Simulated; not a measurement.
# CrKP2S7, a composed functional: a self-consistent calculation at fixed positions

Program: an electronic-structure code (development build), plane waves with its own PAW datasets. The cell is a slab in vacuum. It was generated, and needn't be a real material.

## Input

Lengths are in Å, energies in eV and positions fractional. Keys for the starting density, mixing and convergence are left out.

```yaml
crystal:
  lattice:
    - [6.573294, 0.0, 0.0]
    - [-0.769682, 6.258959, 0.0]
    - [0.0, 0.0, 23.2144712]
  atoms:
    - { symbol: Cr, position: [0.499077, 0.531567, 0.36621359] }
    - { symbol: K, position: [0.156183, 0.959521, 0.50013234] }
    - { symbol: P, position: [0.104722, 0.441967, 0.63384908] }
    - { symbol: P, position: [0.619031, 0.944614, 0.39221597] }
    - { symbol: S, position: [0.856647, 0.555068, 0.57514244] }
    - { symbol: S, position: [0.561538, 0.187472, 0.43975945] }
    - { symbol: S, position: [0.570641, 0.939818, 0.59927582] }
    - { symbol: S, position: [0.19673, 0.544791, 0.41550074] }
    - { symbol: S, position: [0.382647, 0.430098, 0.56376032] }
    - { symbol: S, position: [0.673231, 0.736482, 0.44919885] }
    - { symbol: S, position: [0.949492, 0.03407, 0.36615092] }
kpoints:
  mp_grid: { grid: [3, 3, 1], shift: [0.5, 0.0, 0.0] }
magnetization:
  spin_polarized: false
scf:
  occupations: { method: gaussian, width: 0.0415 }
  lower_state_search: "off"
hamiltonian:
  pseudopotentials: { kind: paw }
  xc: { exchange: { slater: 0.75, rpbe: 0.25 }, correlation: vwn5 }
efield:
  axis: 3
  dipole_correction: true
  amplitude: 0.262
basis:
  ecutwfc: 420
```

## Result

- Free energy: -12505.7528 eV per cell, -1136.8866 eV per atom (its zero depends on the PAW datasets)
- Energy extrapolated to zero smearing: -12505.7411 eV per cell
- Valence electrons: 75
- k-points at the start of the run: 5
- Spin: not polarised

Electrons near each atom are the smooth valence density's integral over a sphere (radii in Å: Cr 1.40, K 1.40, P 1.39, S 1.32). The spheres may overlap, only waves up to 11 Å⁻¹ are summed, and the values aren't ionic charges.

| Atom | Electrons |
|---|---|
| Cr 1 | 12.92 |
| K 2 | 7.80 |
| P 3 | 3.94 |
| P 4 | 5.35 |
| S 5 | 4.97 |
| S 6 | 5.40 |
| S 7 | 4.77 |
| S 8 | 5.00 |
| S 9 | 4.89 |
| S 10 | 5.46 |
| S 11 | 5.10 |

Long-wave Fourier components of the smooth valence density, as its integral over the cell times exp(-iG·r), in electrons:

| h k l | d, Å | Re | Im |
|---|---|---|---|
| 0 0 1 | 23.215 | -60.9 | -12.8 |
| 0 0 2 | 11.607 | 27.4 | 17.2 |
| 0 0 3 | 7.738 | 5.89 | -11.2 |
| 1 0 0 | 6.524 | -13.6 | -0.20 |
| 1 0 1 | 6.281 | 12.8 | 9.17 |
| 1 0 -1 | 6.281 | 8.08 | -7.55 |
| 0 1 0 | 6.259 | -7.49 | 6.45 |
| 0 1 1 | 6.043 | 6.68 | -4.42 |
| 0 1 -1 | 6.043 | 1.92 | -6.70 |
| 0 0 4 | 5.804 | -22.7 | -0.07 |
| 1 0 2 | 5.687 | -5.55 | -13.9 |
| 1 0 -2 | 5.687 | 0.59 | 9.15 |
| 0 1 2 | 5.509 | 0.03 | 2.27 |
| 0 1 -2 | 5.509 | 6.53 | 4.36 |

This state isn't known to be the ground state.
